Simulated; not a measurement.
# FeO3Ba, r2SCAN: a self-consistent calculation at fixed positions

Program: an electronic-structure code (development build), plane waves with its own PAW datasets. The cell is strained, with displaced atoms. It was generated, and needn't be a real material.

## Input

Lengths are in Å, energies in eV and positions fractional. Keys for the starting density, mixing and convergence are left out.

```yaml
crystal:
  lattice:
    - [3.983336, 0.003428, 0.036636]
    - [0.003428, 3.905963, 0.043681]
    - [0.036636, 0.043681, 4.006989]
  atoms:
    - { symbol: Fe, position: [0.476826, 0.511804, 0.516847] }
    - { symbol: O, position: [0.500782, 0.494324, 0.993166] }
    - { symbol: O, position: [0.000762, 0.494458, 0.4998] }
    - { symbol: O, position: [0.508948, 0.993862, 0.506717] }
    - { symbol: Ba, position: [0.005774, 0.00331, 0.026343] }
kpoints:
  mp_grid: { grid: [5, 5, 5], shift: [0.0, 0.0, 0.0] }
magnetization:
  spin_polarized: true
scf:
  occupations: { method: fermi_dirac }
hamiltonian:
  pseudopotentials: { kind: paw }
  xc: r2scan
basis:
  ecutwfc: 500
```

## Result

- Free energy: -12159.1725 eV per cell, -2431.8345 eV per atom (its zero depends on the PAW datasets)
- Energy extrapolated to zero smearing: -12159.1551 eV per cell
- Valence electrons: 44
- k-points at the start of the run: 63
- Spin: collinear
- Total spin moment of the cell: about 4.0 μB

Electrons near each atom are the smooth valence density's integral over a sphere (radii in Å: Fe 1.40, O 0.95, Ba 1.40). The spheres may overlap, only waves up to 11 Å⁻¹ are summed, and the values aren't ionic charges. The spin moments are the program's own, from other spheres that don't overlap.

| Atom | Electrons | Spin moment, μB |
|---|---|---|
| Fe 1 | 16.14 | 3.23 |
| O 2 | 5.67 | 0.13 |
| O 3 | 5.68 | 0.14 |
| O 4 | 5.69 | 0.13 |
| Ba 5 | 7.44 | 0.01 |

Long-wave Fourier components of the smooth valence density, as its integral over the cell times exp(-iG·r), in electrons:

| h k l | d, Å | Re | Im |
|---|---|---|---|
| 0 0 1 | 4.006 | -12.6 | 0.92 |
| 1 0 0 | 3.983 | -12.4 | -1.75 |
| 0 1 0 | 3.905 | -12.5 | 0.68 |
| 1 0 1 | 2.851 | 9.44 | -0.77 |
| 0 1 1 | 2.828 | 9.25 | -2.69 |
| 1 0 -1 | 2.799 | 9.00 | 3.25 |
| 1 1 0 | 2.791 | 9.31 | 0.68 |
| 1 -1 0 | 2.787 | 9.09 | 2.72 |
| 0 1 -1 | 2.766 | 9.23 | 0.59 |
| 1 1 1 | 2.321 | 3.23 | 0.10 |
| 1 -1 -1 | 2.291 | 3.59 | -3.42 |
| 1 -1 1 | 2.284 | 3.10 | -2.00 |
| 1 1 -1 | 2.260 | 3.12 | -1.33 |
| 0 0 2 | 2.003 | 18.1 | -2.03 |

This state isn't known to be the ground state.
